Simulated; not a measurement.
# Nb2Sb2Se2, PBE with spin-orbit coupling: a self-consistent calculation at fixed positions

Program: an electronic-structure code (development build), plane waves with its own PAW datasets. The cell is a known structure type with other elements put in, at an estimated volume. It was generated, and needn't be a real material.

## Input

Lengths are in Å, energies in eV and positions fractional. Keys for the starting density, mixing and convergence are left out.

```yaml
crystal:
  lattice:
    - [0.0, 0.0, 5.086682]
    - [3.652788, 0.0, 0.0]
    - [1.826394, 6.504749, -2.543341]
  atoms:
    - { symbol: Nb, position: [0.6188, 0.8812, 0.2376], spin: 1, spin_axis: [0.25299, 0.90104, -0.35231] }
    - { symbol: Nb, position: [0.3812, 0.1188, 0.7624], spin: 1, spin_axis: [0.25299, 0.90104, -0.35231] }
    - { symbol: Sb, position: [0.221, 0.5, 0.0] }
    - { symbol: Sb, position: [0.779, 0.5, 0.0] }
    - { symbol: Se, position: [0.211, 0.789, 0.422] }
    - { symbol: Se, position: [0.789, 0.211, 0.578] }
kpoints:
  mp_grid: { grid: [4, 5, 3], shift: [0.5, 0.5, 0.5] }
magnetization:
  noncollinear: true
  spin_orbit: true
scf:
  occupations: { method: cold, width: 0.1486 }
hamiltonian:
  pseudopotentials: { kind: paw_fr }
  xc: pbe
basis:
  ecutwfc: 420
```

## Result

- Free energy: -33018.5357 eV per cell, -5503.0893 eV per atom (its zero depends on the PAW datasets)
- Energy extrapolated to zero smearing: -33018.5287 eV per cell
- Valence electrons: 88
- k-points at the start of the run: 30
- Spin: spinor wavefunctions, with every site's spin moment under 0.01 μB

Electrons near each atom are the smooth valence density's integral over a sphere (radii in Å: Nb 1.40, Sb 1.40, Se 1.40). The spheres may overlap, only waves up to 11 Å⁻¹ are summed, and the values aren't ionic charges.

| Atom | Electrons |
|---|---|
| Nb 1 | 11.32 |
| Nb 2 | 11.32 |
| Sb 3 | 13.74 |
| Sb 4 | 13.74 |
| Se 5 | 15.02 |
| Se 6 | 15.02 |

Long-wave Fourier components of the smooth valence density, as its integral over the cell times exp(-iG·r), in electrons:

| h k l | d, Å | Re | Im |
|---|---|---|---|
| 0 0 1 | 6.505 | 2.26 | 0.00 |
| 1 0 0 | 4.737 | -3.57 | 0.00 |
| 1 0 -1 | 4.737 | -3.57 | 0.00 |
| 0 1 0 | 3.517 | -2.62 | 0.00 |
| 0 1 1 | 3.517 | -2.62 | 0.00 |
| 1 0 1 | 3.300 | -2.93 | 0.00 |
| 1 0 -2 | 3.300 | -2.93 | 0.00 |
| 0 0 2 | 3.252 | 17.2 | 0.00 |
| 1 1 0 | 2.967 | 5.01 | 0.00 |
| 1 -1 -1 | 2.967 | 5.01 | 0.00 |
| 0 1 2 | 2.794 | -38.1 | 0.00 |
| 0 1 -1 | 2.794 | -38.1 | 0.00 |
| 1 1 1 | 2.700 | -21.8 | 0.00 |
| 1 1 -1 | 2.700 | -21.8 | 0.00 |

This state isn't known to be the ground state.
